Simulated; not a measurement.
# Ga2GeAu3Ho3, r2SCAN +U: a self-consistent calculation at fixed positions

Program: an electronic-structure code (development build), plane waves with its own PAW datasets. The cell is a known structure type with other elements put in, then strained and with its atoms displaced. It was generated, and needn't be a real material.

## Input

Lengths are in Å, energies in eV and positions fractional. Keys for the starting density, mixing and convergence are left out.

```yaml
crystal:
  lattice:
    - [3.829973, 6.4874, -0.046833]
    - [-3.496286, 6.294745, -0.200311]
    - [0.093691, -0.087105, 4.448987]
  atoms:
    - { symbol: Ga, position: [0.330822, 0.325185, 0.006409] }
    - { symbol: Ga, position: [0.650147, 0.67982, 0.989756] }
    - { symbol: Ge, position: [0.017525, 0.979912, 0.49414] }
    - { symbol: Au, position: [0.232181, 0.75264, 0.99311] }
    - { symbol: Au, position: [0.753696, 0.024657, 0.987779] }
    - { symbol: Au, position: [0.002647, 0.226601, 0.004422] }
    - { symbol: Ho, position: [0.56346, 0.448428, 0.495024], spin: 4.0 }
    - { symbol: Ho, position: [0.435684, 0.999613, 0.472308], spin: -4.0 }
    - { symbol: Ho, position: [0.998985, 0.559795, 0.497141], spin: 4.0 }
kpoints:
  mp_grid: { grid: [3, 3, 4], shift: [0.5, 0.0, 0.0] }
magnetization:
  spin_polarized: true
scf:
  occupations: { method: fermi_dirac }
hamiltonian:
  pseudopotentials: { kind: paw }
  xc: r2scan
  hubbard:
    projectors: all-electron-ortho-atomic
    sites: [{ species: Ho, l: f, u_eff: 6.29 }]
basis:
  ecutwfc: 500
```

## Result

- Free energy: -85374.7786 eV per cell, -9486.0865 eV per atom (its zero depends on the PAW datasets)
- Energy extrapolated to zero smearing: -85374.7050 eV per cell
- Valence electrons: 160
- k-points at the start of the run: 19
- Spin: collinear
- Total spin moment of the cell: about 4.1 μB

Electrons near each atom are the smooth valence density's integral over a sphere (radii in Å: Ga 1.40, Ge 1.40, Au 1.40, Ho 1.40). The spheres may overlap, only waves up to 11 Å⁻¹ are summed, and the values aren't ionic charges. The spin moments are the program's own, from other spheres that don't overlap.

| Atom | Electrons | Spin moment, μB |
|---|---|---|
| Ga 1 | 12.04 | -0.01 |
| Ga 2 | 12.04 | -0.01 |
| Ge 3 | 12.86 | 0.00 |
| Au 4 | 17.83 | 0.00 |
| Au 5 | 17.76 | 0.00 |
| Au 6 | 17.79 | 0.00 |
| Ho 7 | 18.60 | 4.08 |
| Ho 8 | 18.66 | -4.10 |
| Ho 9 | 18.60 | 4.09 |

Long-wave Fourier components of the smooth valence density, as its integral over the cell times exp(-iG·r), in electrons:

| h k l | d, Å | Re | Im |
|---|---|---|---|
| 1 0 0 | 6.497 | 3.56 | -2.32 |
| 1 1 0 | 6.381 | 6.65 | -0.88 |
| 0 1 0 | 6.204 | 5.38 | 0.27 |
| 0 0 1 | 4.443 | 6.06 | -2.46 |
| 2 1 0 | 3.766 | 4.68 | -0.11 |
| 1 1 -1 | 3.718 | 10.9 | -0.37 |
| 0 1 -1 | 3.713 | 11.5 | -2.58 |
| 1 0 1 | 3.699 | 4.30 | 1.98 |
| 1 -1 0 | 3.657 | 0.84 | 2.92 |
| 1 0 -1 | 3.637 | 8.64 | -1.43 |
| 1 2 0 | 3.594 | 3.68 | 4.98 |
| 1 1 1 | 3.579 | 7.56 | 4.46 |
| 0 1 1 | 3.519 | 7.51 | -5.28 |
| 2 0 0 | 3.249 | 23.1 | -5.53 |

This state isn't known to be the ground state. An open f shell has many self-consistent states, and a run often ends in a higher one.
